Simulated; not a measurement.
# W2Al2B2, r2SCANh: a self-consistent calculation at fixed positions

Program: an electronic-structure code (development build), plane waves with its own PAW datasets. The cell is strained, with displaced atoms. It was generated, and needn't be a real material.

## Input

Lengths are in Å, energies in eV and positions fractional. Keys for the starting density, mixing and convergence are left out.

```yaml
crystal:
  lattice:
    - [3.171042, -0.031082, 0.017563]
    - [1.653022, -6.894244, 0.060344]
    - [-0.017017, 0.023004, -3.137669]
  atoms:
    - { symbol: W, position: [0.912284, 0.165546, 0.738924] }
    - { symbol: W, position: [0.076662, 0.8554, 0.185035] }
    - { symbol: Al, position: [0.31895, 0.400707, 0.286124] }
    - { symbol: Al, position: [0.707295, 0.596875, 0.731812] }
    - { symbol: B, position: [0.466077, 0.057908, 0.244706] }
    - { symbol: B, position: [0.512207, 0.953883, 0.724695] }
kpoints:
  mp_grid: { grid: [4, 2, 4], shift: [0, 0, 0] }
magnetization:
  spin_polarized: false
scf:
  occupations: { method: gaussian, width: 0.0677 }
hamiltonian:
  pseudopotentials: { kind: paw }
  xc: r2scanh
basis:
  ecutwfc: 500
```

## Result

The hybrid ran on the mesh above. Its free energy and density were then corrected to a 6×3×6 mesh, by adding the change that an r2SCAN run showed between the two meshes.

- Free energy: -22185.2093 eV per cell, -3697.5349 eV per atom (its zero depends on the PAW datasets)
- Valence electrons: 40
- k-points at the start of the run: 20
- Spin: not polarised

Electrons near each atom are the smooth valence density's integral over a sphere (radii in Å: W 1.40, Al 1.40, B 1.15). The spheres may overlap, only waves up to 11 Å⁻¹ are summed, and the values aren't ionic charges.

| Atom | Electrons |
|---|---|
| W 1 | 13.10 |
| W 2 | 13.10 |
| Al 3 | 2.54 |
| Al 4 | 2.42 |
| B 5 | 3.79 |
| B 6 | 3.77 |

Long-wave Fourier components of the smooth valence density, as its integral over the cell times exp(-iG·r), in electrons:

| h k l | d, Å | Re | Im |
|---|---|---|---|
| 0 1 0 | 6.877 | 15.0 | -1.12 |
| 0 2 0 | 3.439 | -2.95 | 0.65 |
| 0 0 1 | 3.137 | 2.15 | 0.62 |
| 1 1 0 | 3.103 | 10.6 | -0.50 |
| 1 0 0 | 3.076 | 9.94 | 0.29 |
| 0 1 -1 | 2.870 | -8.33 | 3.03 |
| 0 1 1 | 2.839 | 11.1 | 2.17 |
| 1 2 0 | 2.632 | 0.09 | -0.20 |
| 1 -1 0 | 2.584 | -0.65 | -0.16 |
| 0 2 -1 | 2.335 | -8.53 | 3.51 |
| 0 2 1 | 2.301 | 7.49 | 0.89 |
| 0 3 0 | 2.292 | -8.47 | 1.81 |
| 1 1 -1 | 2.221 | -2.71 | 0.72 |
| 1 0 -1 | 2.204 | 6.04 | -1.22 |

This state isn't known to be the ground state.
